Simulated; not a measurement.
# Nb3Mn3Si3, PBE: a self-consistent calculation at fixed positions

Program: an electronic-structure code (development build), plane waves with its own PAW datasets. The cell is a known structure type with other elements put in, then strained and with its atoms displaced. It was generated, and needn't be a real material.

## Input

Lengths are in Å, energies in eV and positions fractional. Keys for the starting density, mixing and convergence are left out.

```yaml
crystal:
  lattice:
    - [6.108917, 0.084528, -0.043364]
    - [-2.981255, 5.393336, 0.041172]
    - [-0.024076, 0.012495, 3.523205]
  atoms:
    - { symbol: Nb, position: [0.565702, 0.992584, 0.524294] }
    - { symbol: Nb, position: [0.413727, 0.448545, 0.475631] }
    - { symbol: Nb, position: [0.012011, 0.581827, 0.491667] }
    - { symbol: Mn, position: [0.230502, 0.998342, 0.022105] }
    - { symbol: Mn, position: [0.728773, 0.737421, 0.988026] }
    - { symbol: Mn, position: [0.00113, 0.261503, 0.998352] }
    - { symbol: Si, position: [0.33014, 0.651216, 0.975419] }
    - { symbol: Si, position: [0.678636, 0.342545, 0.98391] }
    - { symbol: Si, position: [0.992989, 0.023902, 0.500225] }
kpoints:
  mp_grid: { grid: [4, 4, 5], shift: [0.5, 0.5, 0.0] }
magnetization:
  spin_polarized: false
scf:
  occupations: { method: fermi_dirac }
  lower_state_search: "off"
hamiltonian:
  pseudopotentials: { kind: paw }
  xc: pbe
basis:
  ecutwfc: 420
```

## Result

- Free energy: -27263.9589 eV per cell, -3029.3288 eV per atom (its zero depends on the PAW datasets)
- Energy extrapolated to zero smearing: -27263.8250 eV per cell
- Valence electrons: 96
- k-points at the start of the run: 40
- Spin: not polarised

Electrons near each atom are the smooth valence density's integral over a sphere (radii in Å: Nb 1.40, Mn 1.40, Si 1.40). The spheres may overlap, only waves up to 11 Å⁻¹ are summed, and the values aren't ionic charges.

| Atom | Electrons |
|---|---|
| Nb 1 | 11.60 |
| Nb 2 | 11.80 |
| Nb 3 | 11.65 |
| Mn 4 | 15.04 |
| Mn 5 | 15.24 |
| Mn 6 | 15.45 |
| Si 7 | 4.69 |
| Si 8 | 4.18 |
| Si 9 | 4.23 |

Long-wave Fourier components of the smooth valence density, as its integral over the cell times exp(-iG·r), in electrons:

| h k l | d, Å | Re | Im |
|---|---|---|---|
| 0 1 0 | 5.434 | 2.26 | 1.97 |
| 1 0 0 | 5.387 | 5.26 | -1.93 |
| 1 -1 0 | 5.263 | 5.36 | 3.91 |
| 0 0 1 | 3.523 | 12.1 | -0.59 |
| 1 1 0 | 3.154 | -14.1 | -11.9 |
| 1 -2 0 | 3.079 | -15.2 | -12.7 |
| 2 -1 0 | 3.053 | -16.4 | 6.02 |
| 0 1 1 | 2.966 | 11.0 | -0.66 |
| 1 0 -1 | 2.960 | 16.4 | 1.99 |
| 1 -1 -1 | 2.949 | 16.2 | 0.15 |
| 0 1 -1 | 2.946 | 12.8 | -1.92 |
| 1 0 1 | 2.937 | 10.1 | 0.53 |
| 1 -1 1 | 2.906 | 12.1 | -2.08 |
| 0 2 0 | 2.717 | 4.57 | -1.24 |

This state isn't known to be the ground state.
